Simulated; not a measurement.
# Cr2Tm4, PBE: a self-consistent calculation at fixed positions

Program: an electronic-structure code (development build), plane waves with its own PAW datasets. The cell is a known structure type with other elements put in, at an estimated volume. It was generated, and needn't be a real material.

## Input

Lengths are in Å, energies in eV and positions fractional. Keys for the starting density, mixing and convergence are left out.

```yaml
crystal:
  lattice:
    - [5.86133838, 0.0, 0.0]
    - [0.0, 5.86133838, 0.0]
    - [0.0, 0.0, 4.04707069]
  atoms:
    - { symbol: Cr, position: [0.0, 0.0, 0.0], spin: 3.0 }
    - { symbol: Cr, position: [0.5, 0.5, 0.5], spin: 3.0 }
    - { symbol: Tm, position: [0.3053, 0.3053, 0.0], spin: 2.0 }
    - { symbol: Tm, position: [0.1947, 0.8053, 0.5], spin: 2.0 }
    - { symbol: Tm, position: [0.6947, 0.6947, 0.0], spin: 2.0 }
    - { symbol: Tm, position: [0.8053, 0.1947, 0.5], spin: 2.0 }
kpoints:
  mp_grid: { grid: [3, 3, 5], shift: [0.5, 0.5, 0.5] }
magnetization:
  spin_polarized: true
scf:
  occupations: { method: fermi_dirac }
hamiltonian:
  pseudopotentials: { kind: paw }
  xc: pbe
basis:
  ecutwfc: 420
```

## Result

- Free energy: -58396.3826 eV per cell, -9732.7304 eV per atom (its zero depends on the PAW datasets)
- Energy extrapolated to zero smearing: -58395.9646 eV per cell
- Valence electrons: 120
- k-points at the start of the run: 23 (the crystal's symmetry wasn't imposed)
- Spin: collinear
- Total spin moment of the cell: about 10.9 μB

Electrons near each atom are the smooth valence density's integral over a sphere (radii in Å: Cr 1.40, Tm 1.40). The spheres may overlap, only waves up to 11 Å⁻¹ are summed, and the values aren't ionic charges. The spin moments are the program's own, from other spheres that don't overlap.

| Atom | Electrons | Spin moment, μB |
|---|---|---|
| Cr 1 | 13.80 | 2.27 |
| Cr 2 | 13.80 | 2.27 |
| Tm 3 | 21.11 | 1.47 |
| Tm 4 | 21.11 | 1.47 |
| Tm 5 | 21.11 | 1.47 |
| Tm 6 | 21.11 | 1.47 |

Long-wave Fourier components of the smooth valence density, as its integral over the cell times exp(-iG·r), in electrons:

| h k l | d, Å | Re | Im |
|---|---|---|---|
| 1 1 0 | 4.145 | 31.1 | 0.00 |
| 1 -1 0 | 4.145 | 31.1 | 0.00 |
| 0 1 1 | 3.330 | -2.51 | 0.00 |
| 0 1 -1 | 3.330 | -2.51 | 0.00 |
| 1 0 1 | 3.330 | -2.52 | 0.00 |
| 1 0 -1 | 3.330 | -2.52 | 0.00 |
| 0 2 0 | 2.931 | -29.1 | 0.00 |
| 2 0 0 | 2.931 | -29.1 | 0.00 |
| 1 1 1 | 2.896 | -54.4 | 0.00 |
| 1 1 -1 | 2.896 | -54.4 | 0.00 |
| 1 -1 1 | 2.896 | 54.4 | 0.00 |
| 1 -1 -1 | 2.896 | 54.4 | 0.00 |
| 1 2 0 | 2.621 | 34.7 | 0.00 |
| 1 -2 0 | 2.621 | -34.7 | 0.00 |

This state isn't known to be the ground state. An open f shell has many self-consistent states, and a run often ends in a higher one.
